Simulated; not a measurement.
# Al4Ga4Pt4, a composed functional: a self-consistent calculation at fixed positions

Program: an electronic-structure code (development build), plane waves with its own PAW datasets. The cell is a known structure type with other elements put in, at an estimated volume. It was generated, and needn't be a real material.

## Input

Lengths are in Å, energies in eV and positions fractional. Keys for the starting density, mixing and convergence are left out.

```yaml
crystal:
  lattice:
    - [6.639336, 0.0, 0.0]
    - [0.0, 4.09321, 0.0]
    - [0.0, 0.0, 7.019176]
  atoms:
    - { symbol: Al, position: [0.0088, 0.25, 0.6911] }
    - { symbol: Al, position: [0.4912, 0.75, 0.1911] }
    - { symbol: Al, position: [0.5088, 0.25, 0.8089] }
    - { symbol: Al, position: [0.9912, 0.75, 0.3089] }
    - { symbol: Ga, position: [0.1704, 0.25, 0.0788] }
    - { symbol: Ga, position: [0.3296, 0.75, 0.5788] }
    - { symbol: Ga, position: [0.6704, 0.25, 0.4212] }
    - { symbol: Ga, position: [0.8296, 0.75, 0.9212] }
    - { symbol: Pt, position: [0.2983, 0.25, 0.4014] }
    - { symbol: Pt, position: [0.2017, 0.75, 0.9014] }
    - { symbol: Pt, position: [0.7983, 0.25, 0.0986] }
    - { symbol: Pt, position: [0.7017, 0.75, 0.5986] }
kpoints:
  mp_grid: { grid: [3, 5, 3], shift: [0.5, 0.5, 0.5] }
magnetization:
  spin_polarized: false
scf:
  occupations: { method: fermi_dirac }
  lower_state_search: "off"
hamiltonian:
  pseudopotentials: { kind: paw }
  xc: { exchange: rpbe, correlation: pbe }
basis:
  ecutwfc: 420
```

## Result

- Free energy: -67467.1288 eV per cell, -5622.2607 eV per atom (its zero depends on the PAW datasets)
- Energy extrapolated to zero smearing: -67467.0584 eV per cell
- Valence electrons: 136
- k-points at the start of the run: 12
- Spin: not polarised

Electrons near each atom are the smooth valence density's integral over a sphere (radii in Å: Al 1.40, Ga 1.40, Pt 1.40). The spheres may overlap, only waves up to 11 Å⁻¹ are summed, and the values aren't ionic charges.

| Atom | Electrons |
|---|---|
| Al 1 | 1.89 |
| Al 2 | 1.89 |
| Al 3 | 1.89 |
| Al 4 | 1.89 |
| Ga 5 | 12.64 |
| Ga 6 | 12.64 |
| Ga 7 | 12.64 |
| Ga 8 | 12.64 |
| Pt 9 | 17.31 |
| Pt 10 | 17.31 |
| Pt 11 | 17.31 |
| Pt 12 | 17.31 |

Long-wave Fourier components of the smooth valence density, as its integral over the cell times exp(-iG·r), in electrons:

| h k l | d, Å | Re | Im |
|---|---|---|---|
| 1 0 1 | 4.823 | 30.6 | 0.00 |
| 1 0 -1 | 4.823 | 30.6 | 0.00 |
| 0 1 1 | 3.536 | -44.6 | 0.00 |
| 0 1 -1 | 3.536 | 44.6 | 0.00 |
| 0 0 2 | 3.510 | 35.2 | 0.00 |
| 2 0 0 | 3.320 | -57.0 | 0.00 |
| 1 1 1 | 3.121 | 6.44 | 0.00 |
| 1 1 -1 | 3.121 | 6.44 | 0.00 |
| 1 -1 1 | 3.121 | -6.44 | 0.00 |
| 1 -1 -1 | 3.121 | -6.44 | 0.00 |
| 1 0 2 | 3.103 | 13.3 | 0.00 |
| 1 0 -2 | 3.103 | -13.3 | 0.00 |
| 2 0 1 | 3.001 | 0.16 | 0.00 |
| 2 0 -1 | 3.001 | -0.16 | 0.00 |

This state isn't known to be the ground state.
